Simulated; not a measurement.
# Au2Yb, a composed functional: a self-consistent calculation at fixed positions

Program: an electronic-structure code (development build), plane waves with its own PAW datasets. The cell matches entry 1510477 of the Crystallography Open Database, at 1.028 times its volume per atom.

## Input

Lengths are in Å, energies in eV and positions fractional. Keys for the starting density, mixing and convergence are left out.

```yaml
crystal:
  lattice:
    - [-1.83361497, 1.83361497, 4.48314571]
    - [1.83361497, -1.83361497, 4.48314571]
    - [1.83361497, 1.83361497, -4.48314571]
  atoms:
    - { symbol: Au, position: [0.333, 0.333, 0.0] }
    - { symbol: Au, position: [0.667, 0.667, 0.0] }
    - { symbol: Yb, position: [0.0, 0.0, 0.0], spin: 1.0 }
kpoints:
  mp_grid: { grid: [3, 3, 4], shift: [0, 0, 0] }
magnetization:
  spin_polarized: true
scf:
  occupations: { method: fermi_dirac }
hamiltonian:
  pseudopotentials: { kind: paw }
  xc:
    exchange: pbe
    correlation: pbe
    exx: { coeff: 0.242, omega: 0.214 }
basis:
  ecutwfc: 420
```

## Result

The hybrid ran on the mesh above. Its free energy and density were then corrected to a 5×5×7 mesh, by adding the change that a PBE run showed between the two meshes.

- Free energy: -40100.0277 eV per cell, -13366.6759 eV per atom (its zero depends on the PAW datasets)
- Valence electrons: 62
- k-points at the start of the run: 14
- Spin: collinear, with every site's spin moment under 0.01 μB

Electrons near each atom are the smooth valence density's integral over a sphere (radii in Å: Au 1.40, Yb 1.40). The spheres may overlap, only waves up to 11 Å⁻¹ are summed, and the values aren't ionic charges.

| Atom | Electrons |
|---|---|
| Au 1 | 17.92 |
| Au 2 | 17.92 |
| Yb 3 | 22.23 |

Long-wave Fourier components of the smooth valence density, as its integral over the cell times exp(-iG·r), in electrons:

| h k l | d, Å | Re | Im |
|---|---|---|---|
| 1 1 -1 | 4.483 | 4.56 | 0.00 |
| 0 1 0 | 3.394 | 4.73 | 0.00 |
| 0 1 -1 | 3.394 | 4.73 | 0.00 |
| 1 0 0 | 3.394 | 4.73 | 0.00 |
| 1 0 -1 | 3.394 | 4.73 | 0.00 |
| 0 0 1 | 2.593 | 35.3 | 0.00 |
| 1 -1 0 | 2.593 | 35.3 | 0.00 |
| 1 2 -2 | 2.317 | 31.4 | 0.00 |
| 1 2 -1 | 2.317 | 31.4 | 0.00 |
| 2 1 -2 | 2.317 | 31.4 | 0.00 |
| 2 1 -1 | 2.317 | 31.4 | 0.00 |
| 0 2 -1 | 2.245 | 4.97 | 0.00 |
| 1 1 0 | 2.245 | 4.97 | 0.00 |
| 1 1 -2 | 2.245 | 4.98 | 0.00 |

This state isn't known to be the ground state.
